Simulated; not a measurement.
# BrGe2IrO4, r2SCAN: a self-consistent calculation at fixed positions

Program: an electronic-structure code (development build), plane waves with its own PAW datasets. The cell is a known structure type with other elements put in, then strained and with its atoms displaced. It was generated, and needn't be a real material.

## Input

Lengths are in Å, energies in eV and positions fractional. Keys for the starting density, mixing and convergence are left out.

```yaml
crystal:
  lattice:
    - [3.525945, 0.012949, -0.025153]
    - [0.012949, 3.566947, 0.005491]
    - [-0.059182, 0.012919, 8.3489]
  atoms:
    - { symbol: Br, position: [0.995273, 0.989034, 0.489884] }
    - { symbol: Ge, position: [0.477098, 0.491844, 0.731697] }
    - { symbol: Ge, position: [0.503827, 0.499489, 0.269986] }
    - { symbol: Ir, position: [0.976146, 0.070129, 0.98969] }
    - { symbol: O, position: [0.460152, 0.008397, 0.854584] }
    - { symbol: O, position: [0.022345, 0.498608, 0.853873] }
    - { symbol: O, position: [0.473252, 0.951122, 0.145696] }
    - { symbol: O, position: [0.998489, 0.505574, 0.133393] }
kpoints:
  mp_grid: { grid: [5, 5, 2], shift: [0.0, 0.5, 0.0] }
magnetization:
  spin_polarized: false
scf:
  occupations: { method: gaussian, width: 0.0157 }
  lower_state_search: "off"
hamiltonian:
  pseudopotentials: { kind: paw }
  xc: r2scan
basis:
  ecutwfc: 500
```

## Result

- Free energy: -25615.6736 eV per cell, -3201.9592 eV per atom (its zero depends on the PAW datasets)
- Energy extrapolated to zero smearing: -25615.6733 eV per cell
- Valence electrons: 76
- k-points at the start of the run: 26
- Spin: not polarised

Electrons near each atom are the smooth valence density's integral over a sphere (radii in Å: Br 1.40, Ge 1.40, Ir 1.40, O 0.95). The spheres may overlap, only waves up to 11 Å⁻¹ are summed, and the values aren't ionic charges.

| Atom | Electrons |
|---|---|
| Br 1 | 6.11 |
| Ge 2 | 13.11 |
| Ge 3 | 12.98 |
| Ir 4 | 16.17 |
| O 5 | 5.74 |
| O 6 | 5.81 |
| O 7 | 5.68 |
| O 8 | 5.73 |

Long-wave Fourier components of the smooth valence density, as its integral over the cell times exp(-iG·r), in electrons:

| h k l | d, Å | Re | Im |
|---|---|---|---|
| 0 0 1 | 8.348 | 20.5 | 0.90 |
| 0 0 2 | 4.174 | -9.24 | 2.20 |
| 0 1 0 | 3.567 | -7.14 | -3.80 |
| 1 0 0 | 3.526 | -5.80 | -2.07 |
| 0 1 1 | 3.284 | 10.6 | -3.58 |
| 0 1 -1 | 3.276 | 6.16 | -4.14 |
| 1 0 -1 | 3.265 | 7.58 | -0.77 |
| 1 0 1 | 3.231 | 12.3 | 0.86 |
| 0 0 3 | 2.783 | -1.92 | 0.33 |
| 0 1 2 | 2.716 | 29.2 | -1.86 |
| 1 0 -2 | 2.712 | 28.5 | 1.82 |
| 0 1 -2 | 2.707 | 25.1 | -4.77 |
| 1 0 2 | 2.675 | 28.9 | 4.09 |
| 1 1 0 | 2.517 | 11.8 | -2.66 |

This state isn't known to be the ground state.
